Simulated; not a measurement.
# Si2Mo2C2, revPBE: a self-consistent calculation at fixed positions

Program: an electronic-structure code (development build), plane waves with its own PAW datasets. The cell is a known structure type with other elements put in, then strained and with its atoms displaced. It was generated, and needn't be a real material.

## Input

Lengths are in Å, energies in eV and positions fractional. Keys for the starting density, mixing and convergence are left out.

```yaml
crystal:
  lattice:
    - [3.968988, -0.011785, 0.01721]
    - [-0.011785, 3.841769, 0.034902]
    - [0.022093, 0.044803, 5.194054]
  atoms:
    - { symbol: Si, position: [0.480292, 0.452958, 0.307487] }
    - { symbol: Si, position: [0.48009, 0.503551, 0.693157] }
    - { symbol: Mo, position: [0.99165, 0.509606, 0.028082] }
    - { symbol: Mo, position: [0.503053, 0.999588, 0.044296] }
    - { symbol: C, position: [0.026377, 0.004333, 0.463838] }
    - { symbol: C, position: [0.998934, 0.023305, 0.012738] }
kpoints:
  mp_grid: { grid: [5, 5, 4], shift: [0.0, 0.5, 0.5] }
magnetization:
  spin_polarized: false
scf:
  occupations: { method: methfessel_paxton, width: 0.1175 }
  lower_state_search: "off"
hamiltonian:
  pseudopotentials: { kind: paw }
  xc: revpbe
basis:
  ecutwfc: 420
```

## Result

- Free energy: -11692.4083 eV per cell, -1948.7347 eV per atom (its zero depends on the PAW datasets)
- Energy extrapolated to zero smearing: -11692.4078 eV per cell
- Valence electrons: 44
- k-points at the start of the run: 50
- Spin: not polarised

Electrons near each atom are the smooth valence density's integral over a sphere (radii in Å: Si 1.40, Mo 1.40, C 1.06). The spheres may overlap, only waves up to 11 Å⁻¹ are summed, and the values aren't ionic charges.

| Atom | Electrons |
|---|---|
| Si 1 | 4.30 |
| Si 2 | 3.65 |
| Mo 3 | 13.54 |
| Mo 4 | 13.49 |
| C 5 | 3.05 |
| C 6 | 4.34 |

Long-wave Fourier components of the smooth valence density, as its integral over the cell times exp(-iG·r), in electrons:

| h k l | d, Å | Re | Im |
|---|---|---|---|
| 0 0 1 | 5.193 | 20.3 | -6.09 |
| 1 0 0 | 3.969 | 1.84 | -0.21 |
| 0 1 0 | 3.841 | 2.00 | -0.42 |
| 1 0 1 | 3.167 | 1.27 | 1.26 |
| 1 0 -1 | 3.140 | 1.18 | 0.84 |
| 0 1 1 | 3.115 | 0.49 | -1.18 |
| 0 1 -1 | 3.062 | 1.06 | 1.73 |
| 1 -1 0 | 2.769 | -8.29 | -0.61 |
| 1 1 0 | 2.752 | -8.37 | -0.02 |
| 0 0 2 | 2.597 | 14.6 | -5.33 |
| 1 1 1 | 2.451 | -11.7 | 2.34 |
| 1 -1 -1 | 2.450 | -11.5 | -2.23 |
| 1 -1 1 | 2.436 | -12.0 | 2.15 |
| 1 1 -1 | 2.413 | -11.6 | -2.11 |

This state isn't known to be the ground state.
